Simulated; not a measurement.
# H2Hf2F8, r2SCAN: a self-consistent calculation at fixed positions

Program: an electronic-structure code (development build), plane waves with its own PAW datasets. The cell is a known structure type with other elements put in, at an estimated volume. It was generated, and needn't be a real material.

## Input

Lengths are in Å, energies in eV and positions fractional. Keys for the starting density, mixing and convergence are left out.

```yaml
crystal:
  lattice:
    - [5.461304, 0.0, 0.0]
    - [0.0, 4.657723, 0.0]
    - [-1.697527, 0.0, 5.202806]
  atoms:
    - { symbol: H, position: [0.5, 0.5, 0.0] }
    - { symbol: H, position: [0.5, 0.0, 0.5] }
    - { symbol: Hf, position: [0.0, 0.5, 0.5] }
    - { symbol: Hf, position: [0.0, 0.0, 0.0] }
    - { symbol: F, position: [0.8757, 0.7633, 0.6655] }
    - { symbol: F, position: [0.1243, 0.2633, 0.8345] }
    - { symbol: F, position: [0.1243, 0.2367, 0.3345] }
    - { symbol: F, position: [0.8757, 0.7367, 0.1655] }
    - { symbol: F, position: [0.3014, 0.6529, 0.6101] }
    - { symbol: F, position: [0.6986, 0.1529, 0.8899] }
    - { symbol: F, position: [0.6986, 0.3471, 0.3899] }
    - { symbol: F, position: [0.3014, 0.8471, 0.1101] }
kpoints:
  mp_grid: { grid: [4, 4, 4], shift: [0.5, 0.0, 0.5] }
magnetization:
  spin_polarized: false
scf:
  occupations: { method: methfessel_paxton, width: 0.0468 }
  lower_state_search: "off"
hamiltonian:
  pseudopotentials: { kind: paw }
  xc: r2scan
basis:
  ecutwfc: 500
```

## Result

- Free energy: -37976.0218 eV per cell, -3164.6685 eV per atom (its zero depends on the PAW datasets)
- Energy extrapolated to zero smearing: -37976.0216 eV per cell
- Valence electrons: 110
- k-points at the start of the run: 24
- Spin: not polarised

Electrons near each atom are the smooth valence density's integral over a sphere (radii in Å: H 0.66, Hf 1.40, F 0.96). The spheres may overlap, only waves up to 11 Å⁻¹ are summed, and the values aren't ionic charges.

| Atom | Electrons |
|---|---|
| H 1 | 0.46 |
| H 2 | 0.46 |
| Hf 3 | 26.68 |
| Hf 4 | 26.68 |
| F 5 | 6.97 |
| F 6 | 6.97 |
| F 7 | 6.97 |
| F 8 | 6.97 |
| F 9 | 6.95 |
| F 10 | 6.95 |
| F 11 | 6.95 |
| F 12 | 6.95 |

Long-wave Fourier components of the smooth valence density, as its integral over the cell times exp(-iG·r), in electrons:

| h k l | d, Å | Re | Im |
|---|---|---|---|
| 1 0 0 | 5.192 | 52.1 | 0.00 |
| 0 1 1 | 3.470 | 45.9 | 0.00 |
| 0 1 -1 | 3.470 | 45.9 | 0.00 |
| 1 1 0 | 3.467 | 1.99 | 0.00 |
| 1 -1 0 | 3.467 | -1.99 | 0.00 |
| 1 1 -1 | 3.208 | 42.8 | 0.00 |
| 1 -1 -1 | 3.208 | 42.8 | 0.00 |
| 1 0 -2 | 2.683 | 29.5 | 0.00 |
| 1 1 1 | 2.643 | 21.5 | 0.00 |
| 1 -1 1 | 2.643 | 21.5 | 0.00 |
| 0 0 2 | 2.601 | 26.6 | 0.00 |
| 2 0 0 | 2.596 | 16.6 | 0.00 |
| 0 2 0 | 2.329 | 4.99 | 0.00 |
| 1 1 -2 | 2.325 | 2.14 | 0.00 |

This state isn't known to be the ground state.
